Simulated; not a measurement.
# Pb2CdCa2, a composed functional: a self-consistent calculation at fixed positions

Program: an electronic-structure code (development build), plane waves with its own PAW datasets. The cell is disordered. It was generated, and needn't be a real material.

## Input

Lengths are in Å, energies in eV and positions fractional. Keys for the starting density, mixing and convergence are left out.

```yaml
crystal:
  lattice:
    - [5.886039, -0.128761, -0.280278]
    - [0.9521, 5.224751, -0.125249]
    - [0.039871, 0.337565, 4.90431]
  atoms:
    - { symbol: Pb, position: [0.831194, 0.232657, 0.382839] }
    - { symbol: Pb, position: [0.581045, 0.371215, 0.863679] }
    - { symbol: Cd, position: [0.856474, 0.738401, 0.690791] }
    - { symbol: Ca, position: [0.281109, 0.598566, 0.333925] }
    - { symbol: Ca, position: [0.157523, 0.118842, 0.908922] }
kpoints:
  mp_grid: { grid: [3, 4, 4], shift: [0.0, 0.5, 0.5] }
magnetization:
  spin_polarized: false
scf:
  occupations: { method: fermi_dirac }
  lower_state_search: "off"
hamiltonian:
  pseudopotentials: { kind: paw }
  xc: { exchange: r2scan, correlation: pbe }
basis:
  ecutwfc: 500
```

## Result

- Free energy: -35749.3117 eV per cell, -7149.8623 eV per atom (its zero depends on the PAW datasets)
- Energy extrapolated to zero smearing: -35749.2763 eV per cell
- Valence electrons: 68
- k-points at the start of the run: 24
- Spin: not polarised

Electrons near each atom are the smooth valence density's integral over a sphere (radii in Å: Pb 1.40, Cd 1.40, Ca 1.40). The spheres may overlap, only waves up to 11 Å⁻¹ are summed, and the values aren't ionic charges.

| Atom | Electrons |
|---|---|
| Pb 1 | 12.19 |
| Pb 2 | 12.24 |
| Cd 3 | 18.77 |
| Ca 4 | 8.39 |
| Ca 5 | 8.46 |

Long-wave Fourier components of the smooth valence density, as its integral over the cell times exp(-iG·r), in electrons:

| h k l | d, Å | Re | Im |
|---|---|---|---|
| 1 0 0 | 5.813 | 9.51 | 15.0 |
| 0 1 0 | 5.238 | -8.42 | -2.67 |
| 0 0 1 | 4.905 | -4.47 | 14.4 |
| 1 1 0 | 4.245 | 9.31 | 6.20 |
| 1 0 -1 | 3.842 | 3.18 | -11.6 |
| 0 1 1 | 3.678 | -7.52 | -7.96 |
| 1 0 1 | 3.662 | -19.7 | -5.81 |
| 1 -1 0 | 3.613 | 9.74 | -9.32 |
| 0 1 -1 | 3.490 | 11.5 | -9.05 |
| 1 1 1 | 3.221 | -3.90 | -20.0 |
| 1 1 -1 | 3.199 | 5.50 | 8.28 |
| 1 -1 -1 | 3.006 | -14.2 | -28.0 |
| 2 0 0 | 2.906 | -9.93 | 9.80 |
| 1 -1 1 | 2.821 | 28.2 | 10.8 |

This state isn't known to be the ground state.
